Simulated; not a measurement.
# Si2As2Ta2, LDA: a self-consistent calculation at fixed positions

Program: an electronic-structure code (development build), plane waves with its own PAW datasets. The cell is strained, with displaced atoms. It was generated, and needn't be a real material.

## Input

Lengths are in Å, energies in eV and positions fractional. Keys for the starting density, mixing and convergence are left out.

```yaml
crystal:
  lattice:
    - [3.5133, 0.038629, 0.023783]
    - [0.038629, 3.564478, -0.089331]
    - [0.053404, -0.200593, 8.015041]
  atoms:
    - { symbol: Si, position: [0.960053, 0.029548, 0.004813] }
    - { symbol: Si, position: [0.502081, 0.514104, 0.007476] }
    - { symbol: As, position: [0.424429, 0.945302, 0.592812] }
    - { symbol: As, position: [0.988738, 0.503014, 0.393755] }
    - { symbol: Ta, position: [0.473659, 0.998432, 0.253292] }
    - { symbol: Ta, position: [0.058995, 0.521229, 0.744182] }
kpoints:
  mp_grid: { grid: [5, 5, 3], shift: [0.0, 0.5, 0.5] }
magnetization:
  spin_polarized: false
scf:
  occupations: { method: fermi_dirac }
  lower_state_search: "off"
hamiltonian:
  pseudopotentials: { kind: paw }
  xc: lda
basis:
  ecutwfc: 420
```

## Result

- Free energy: -30131.9120 eV per cell, -5021.9853 eV per atom (its zero depends on the PAW datasets)
- Energy extrapolated to zero smearing: -30131.8886 eV per cell
- Valence electrons: 64
- k-points at the start of the run: 38
- Spin: not polarised

Electrons near each atom are the smooth valence density's integral over a sphere (radii in Å: Si 1.40, As 1.40, Ta 1.40). The spheres may overlap, only waves up to 11 Å⁻¹ are summed, and the values aren't ionic charges.

| Atom | Electrons |
|---|---|
| Si 1 | 3.73 |
| Si 2 | 3.77 |
| As 3 | 14.38 |
| As 4 | 14.26 |
| Ta 5 | 11.33 |
| Ta 6 | 11.32 |

Long-wave Fourier components of the smooth valence density, as its integral over the cell times exp(-iG·r), in electrons:

| h k l | d, Å | Re | Im |
|---|---|---|---|
| 0 0 1 | 8.007 | -16.7 | -1.22 |
| 0 0 2 | 4.003 | -5.99 | 0.02 |
| 0 1 0 | 3.561 | -0.58 | 4.95 |
| 1 0 0 | 3.512 | 0.68 | -8.00 |
| 0 1 -1 | 3.316 | 2.88 | -0.90 |
| 1 0 1 | 3.233 | 4.01 | 5.94 |
| 1 0 -1 | 3.200 | -5.12 | 1.93 |
| 0 1 1 | 3.194 | -2.61 | -5.34 |
| 0 1 -2 | 2.729 | -1.63 | 17.0 |
| 0 0 3 | 2.669 | 7.85 | 0.56 |
| 1 0 2 | 2.659 | -5.41 | 17.7 |
| 1 0 -2 | 2.622 | 3.80 | -14.2 |
| 0 1 2 | 2.596 | 3.89 | -15.7 |
| 1 1 0 | 2.529 | -23.5 | -5.32 |

This state isn't known to be the ground state.
